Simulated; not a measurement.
# As4Pa2, PBE with spin-orbit coupling: a self-consistent calculation at fixed positions

Program: an electronic-structure code (development build), plane waves with its own PAW datasets. The cell matches entry 8000223 of the Crystallography Open Database, at 1.001 times its volume per atom.

## Input

Lengths are in Å, energies in eV and positions fractional. Keys for the starting density, mixing and convergence are left out.

```yaml
crystal:
  lattice:
    - [3.968796, 0.0, 0.0]
    - [0.0, 3.968796, 0.0]
    - [0.0, 0.0, 8.128631]
  atoms:
    - { symbol: As, position: [0.0, 0.5, 0.33] }
    - { symbol: As, position: [0.5, 0.0, 0.67] }
    - { symbol: As, position: [0.0, 0.0, 0.0] }
    - { symbol: As, position: [0.5, 0.5, 0.0] }
    - { symbol: Pa, position: [0.0, 0.5, 0.735] }
    - { symbol: Pa, position: [0.5, 0.0, 0.265] }
kpoints:
  mp_grid: { grid: [5, 5, 3], shift: [0.0, 0.0, 0.5] }
magnetization:
  noncollinear: true
  spin_orbit: true
scf:
  occupations: { method: fermi_dirac, width: 0.024 }
hamiltonian:
  pseudopotentials: { kind: paw_fr }
  xc: pbe
basis:
  ecutwfc: 420
```

## Result

- Free energy: -46883.7124 eV per cell, -7813.9521 eV per atom (its zero depends on the PAW datasets)
- Energy extrapolated to zero smearing: -46883.7104 eV per cell
- Valence electrons: 86
- k-points at the start of the run: 12
- Spin: spinor wavefunctions, with every site's spin moment under 0.01 μB

Electrons near each atom are the smooth valence density's integral over a sphere (radii in Å: As 1.40, Pa 1.40). The spheres may overlap, only waves up to 11 Å⁻¹ are summed, and the values aren't ionic charges.

| Atom | Electrons |
|---|---|
| As 1 | 14.28 |
| As 2 | 14.28 |
| As 3 | 14.21 |
| As 4 | 14.21 |
| Pa 5 | 9.74 |
| Pa 6 | 9.74 |

Long-wave Fourier components of the smooth valence density, as its integral over the cell times exp(-iG·r), in electrons:

| h k l | d, Å | Re | Im |
|---|---|---|---|
| 0 0 1 | 8.129 | 12.5 | 0.00 |
| 0 0 2 | 4.064 | -3.31 | 0.00 |
| 0 1 1 | 3.566 | 0.00 | 7.42 |
| 0 1 -1 | 3.566 | 0.00 | -7.42 |
| 1 0 1 | 3.566 | 0.00 | -7.42 |
| 1 0 -1 | 3.566 | 0.00 | 7.42 |
| 0 1 2 | 2.840 | 0.00 | -15.0 |
| 0 1 -2 | 2.840 | 0.00 | 15.0 |
| 1 0 2 | 2.840 | 0.00 | 15.0 |
| 1 0 -2 | 2.840 | 0.00 | -15.0 |
| 1 1 0 | 2.806 | -8.12 | 0.00 |
| 1 -1 0 | 2.806 | -8.12 | 0.00 |
| 0 0 3 | 2.709 | 39.4 | 0.00 |
| 1 1 1 | 2.653 | 27.9 | 0.00 |

This state isn't known to be the ground state.
